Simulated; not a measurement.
# Lu4I4O4, r2SCAN: a self-consistent calculation at fixed positions

Program: an electronic-structure code (development build), plane waves with its own PAW datasets. The cell is a slab in vacuum. It was generated, and needn't be a real material.

## Input

Lengths are in Å, energies in eV and positions fractional. Keys for the starting density, mixing and convergence are left out.

```yaml
crystal:
  lattice:
    - [3.945222, 0.0, 0.0]
    - [0.277038, -9.237227, 0.0]
    - [0.0, 0.0, 22.10377007]
  atoms:
    - { symbol: Lu, position: [0.733518, 0.376815, 0.45619804] }
    - { symbol: Lu, position: [0.74946, 0.367952, 0.62495734] }
    - { symbol: Lu, position: [0.242243, 0.619778, 0.36811703] }
    - { symbol: Lu, position: [0.249675, 0.607542, 0.53523191] }
    - { symbol: I, position: [0.248072, 0.186483, 0.36894418] }
    - { symbol: I, position: [0.224914, 0.167962, 0.53910371] }
    - { symbol: I, position: [0.749201, 0.822616, 0.45345616] }
    - { symbol: I, position: [0.739484, 0.809824, 0.63188297] }
    - { symbol: O, position: [0.75877, 0.481415, 0.36877409] }
    - { symbol: O, position: [0.743121, 0.496563, 0.53650863] }
    - { symbol: O, position: [0.25541, 0.492841, 0.45094154] }
    - { symbol: O, position: [0.199917, 0.483233, 0.62492488] }
kpoints:
  mp_grid: { grid: [5, 2, 1], shift: [0.5, 0.5, 0.0] }
magnetization:
  spin_polarized: false
scf:
  occupations: { method: fermi_dirac }
hamiltonian:
  pseudopotentials: { kind: paw }
  xc: r2scan
basis:
  ecutwfc: 500
efield:
  axis: 3
  dipole_correction: true
```

## Result

- Free energy: -91379.0976 eV per cell, -7614.9248 eV per atom (its zero depends on the PAW datasets)
- Energy extrapolated to zero smearing: -91379.0945 eV per cell
- Valence electrons: 192
- k-points at the start of the run: 5
- Spin: not polarised

Electrons near each atom are the smooth valence density's integral over a sphere (radii in Å: Lu 1.40, I 1.40, O 0.95). The spheres may overlap, only waves up to 11 Å⁻¹ are summed, and the values aren't ionic charges.

| Atom | Electrons |
|---|---|
| Lu 1 | 23.07 |
| Lu 2 | 22.81 |
| Lu 3 | 22.74 |
| Lu 4 | 22.94 |
| I 5 | 15.13 |
| I 6 | 15.12 |
| I 7 | 15.11 |
| I 8 | 15.09 |
| O 9 | 5.64 |
| O 10 | 5.82 |
| O 11 | 5.82 |
| O 12 | 5.68 |

Long-wave Fourier components of the smooth valence density, as the integral over the cell of the density times exp(-iG·r), in electrons:

| h k l | d, Å | Re | Im |
|---|---|---|---|
| 0 0 1 | 22.104 | -157 | -3.35 |
| 0 0 2 | 11.052 | 75.2 | 4.30 |
| 0 1 0 | 9.237 | -64.8 | -4.17 |
| 0 1 1 | 8.523 | 55.1 | 6.08 |
| 0 1 -1 | 8.523 | 52.4 | 1.66 |
| 0 0 3 | 7.368 | 4.61 | -2.62 |
| 0 1 2 | 7.088 | -29.7 | -5.15 |
| 0 1 -2 | 7.088 | -24.1 | -0.41 |
| 0 1 3 | 5.760 | 2.71 | 0.99 |
| 0 1 -3 | 5.760 | -3.14 | 0.28 |
| 0 0 4 | 5.526 | -40.7 | 0.30 |
| 0 1 4 | 4.742 | 13.5 | 4.06 |
| 0 1 -4 | 4.742 | 13.7 | 0.21 |
| 0 2 0 | 4.619 | -7.80 | 2.30 |

This state isn't known to be the ground state.
